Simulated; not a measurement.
# Cs2PdCl4, PBE0: a self-consistent calculation at fixed positions

Program: an electronic-structure code (development build), plane waves with its own PAW datasets. The cell matches entry 1532216 of the Crystallography Open Database, at 1.018 times its volume per atom.

## Input

Lengths are in Å, energies in eV and positions fractional. Keys for the starting density, mixing and convergence are left out.

```yaml
crystal:
  lattice:
    - [7.460799, 0.0, 0.0]
    - [0.0, 7.460799, 0.0]
    - [0.0, 0.0, 4.707593]
  atoms:
    - { symbol: Cs, position: [0.0, 0.5, 0.5] }
    - { symbol: Cs, position: [0.5, 0.0, 0.5] }
    - { symbol: Pd, position: [0.0, 0.0, 0.0] }
    - { symbol: Cl, position: [0.221, 0.221, 0.0] }
    - { symbol: Cl, position: [0.779, 0.221, 0.0] }
    - { symbol: Cl, position: [0.779, 0.779, 0.0] }
    - { symbol: Cl, position: [0.221, 0.779, 0.0] }
kpoints:
  mp_grid: { grid: [1, 1, 2], shift: [0, 0, 0] }
magnetization:
  spin_polarized: false
scf:
  occupations: { method: fermi_dirac, width: 0.0536 }
hamiltonian:
  pseudopotentials: { kind: paw }
  xc: pbe0
basis:
  ecutwfc: 420
```

## Result

The hybrid ran on the mesh above. Its free energy and density were then corrected to a 3×3×4 mesh, by adding the change that a PBE run showed between the two meshes.

- Free energy: -22656.2979 eV per cell, -3236.6140 eV per atom (its zero depends on the PAW datasets)
- Valence electrons: 64
- k-points at the start of the run: 2
- Spin: not polarised

Electrons near each atom are the smooth valence density's integral over a sphere (radii in Å: Cs 1.40, Pd 1.40, Cl 1.28). The spheres may overlap, only waves up to 11 Å⁻¹ are summed, and the values aren't ionic charges.

| Atom | Electrons |
|---|---|
| Cs 1 | 6.69 |
| Cs 2 | 6.69 |
| Pd 3 | 17.33 |
| Cl 4 | 6.25 |
| Cl 5 | 6.25 |
| Cl 6 | 6.25 |
| Cl 7 | 6.25 |

Long-wave Fourier components of the smooth valence density, as its integral over the cell times exp(-iG·r), in electrons:

| h k l | d, Å | Re | Im |
|---|---|---|---|
| 0 1 0 | 7.461 | 21.2 | 0.00 |
| 1 0 0 | 7.461 | 21.2 | 0.00 |
| 1 1 0 | 5.276 | 3.96 | 0.00 |
| 1 -1 0 | 5.276 | 3.96 | 0.00 |
| 0 0 1 | 4.708 | 25.3 | 0.00 |
| 0 1 1 | 3.981 | 17.2 | 0.00 |
| 0 1 -1 | 3.981 | 17.2 | 0.00 |
| 1 0 1 | 3.981 | 17.2 | 0.00 |
| 1 0 -1 | 3.981 | 17.2 | 0.00 |
| 0 2 0 | 3.730 | 4.92 | 0.00 |
| 2 0 0 | 3.730 | 4.92 | 0.00 |
| 1 1 1 | 3.513 | 21.3 | 0.00 |
| 1 1 -1 | 3.513 | 21.3 | 0.00 |
| 1 -1 1 | 3.513 | 21.3 | 0.00 |

This state isn't known to be the ground state.
